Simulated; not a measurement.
# Al4Lu2, a composed functional: a self-consistent calculation at fixed positions

Program: an electronic-structure code (development build), plane waves with its own PAW datasets. The cell is a known structure type with other elements put in, at an estimated volume. It was generated, and needn't be a real material.

## Input

Lengths are in Å, energies in eV and positions fractional. Keys for the starting density, mixing and convergence are left out.

```yaml
crystal:
  lattice:
    - [0.0, 4.149663, 4.149663]
    - [4.149663, 0.0, 4.149663]
    - [4.149663, 4.149663, 0.0]
  atoms:
    - { symbol: Al, position: [0.625, 0.625, 0.625] }
    - { symbol: Al, position: [0.125, 0.625, 0.625] }
    - { symbol: Al, position: [0.625, 0.625, 0.125] }
    - { symbol: Al, position: [0.625, 0.125, 0.625] }
    - { symbol: Lu, position: [0.0, 0.0, 0.0] }
    - { symbol: Lu, position: [0.25, 0.25, 0.25] }
kpoints:
  mp_grid: { grid: [2, 2, 2], shift: [0, 0, 0] }
magnetization:
  spin_polarized: false
scf:
  occupations: { method: fermi_dirac, width: 0.0157 }
hamiltonian:
  pseudopotentials: { kind: paw }
  xc:
    exchange: pbe
    correlation: pbe
    exx: { coeff: 0.163, omega: 0.224 }
basis:
  ecutwfc: 420
```

## Result

The hybrid ran on the mesh above. Its free energy and density were then corrected to a 4×4×4 mesh, by adding the change that a PBE run showed between the two meshes.

- Free energy: -31617.4247 eV per cell, -5269.5708 eV per atom (its zero depends on the PAW datasets)
- Valence electrons: 62
- k-points at the start of the run: 3
- Spin: not polarised

Electrons near each atom are the smooth valence density's integral over a sphere (radii in Å: Al 1.40, Lu 1.40). The spheres may overlap, only waves up to 11 Å⁻¹ are summed, and the values aren't ionic charges.

| Atom | Electrons |
|---|---|
| Al 1 | 1.88 |
| Al 2 | 1.88 |
| Al 3 | 1.88 |
| Al 4 | 1.88 |
| Lu 5 | 22.69 |
| Lu 6 | 22.69 |

Long-wave Fourier components of the smooth valence density, as its integral over the cell times exp(-iG·r), in electrons:

| h k l | d, Å | Re | Im |
|---|---|---|---|
| 0 0 1 | 4.792 | 18.7 | -18.7 |
| 0 1 0 | 4.792 | 18.7 | -18.7 |
| 1 0 0 | 4.792 | 18.7 | -18.7 |
| 1 1 1 | 4.792 | 18.7 | 18.7 |
| 0 1 -1 | 2.934 | 33.7 | 0.00 |
| 1 0 -1 | 2.934 | 33.7 | 0.00 |
| 1 1 2 | 2.934 | 33.7 | 0.00 |
| 1 2 1 | 2.934 | 33.7 | 0.00 |
| 1 -1 0 | 2.934 | 33.7 | 0.00 |
| 2 1 1 | 2.934 | 33.7 | 0.00 |
| 0 1 2 | 2.502 | 15.4 | 15.4 |
| 0 2 1 | 2.502 | 15.4 | 15.4 |
| 1 0 2 | 2.502 | 15.4 | 15.4 |
| 1 1 -1 | 2.502 | 15.4 | -15.4 |

This state isn't known to be the ground state.
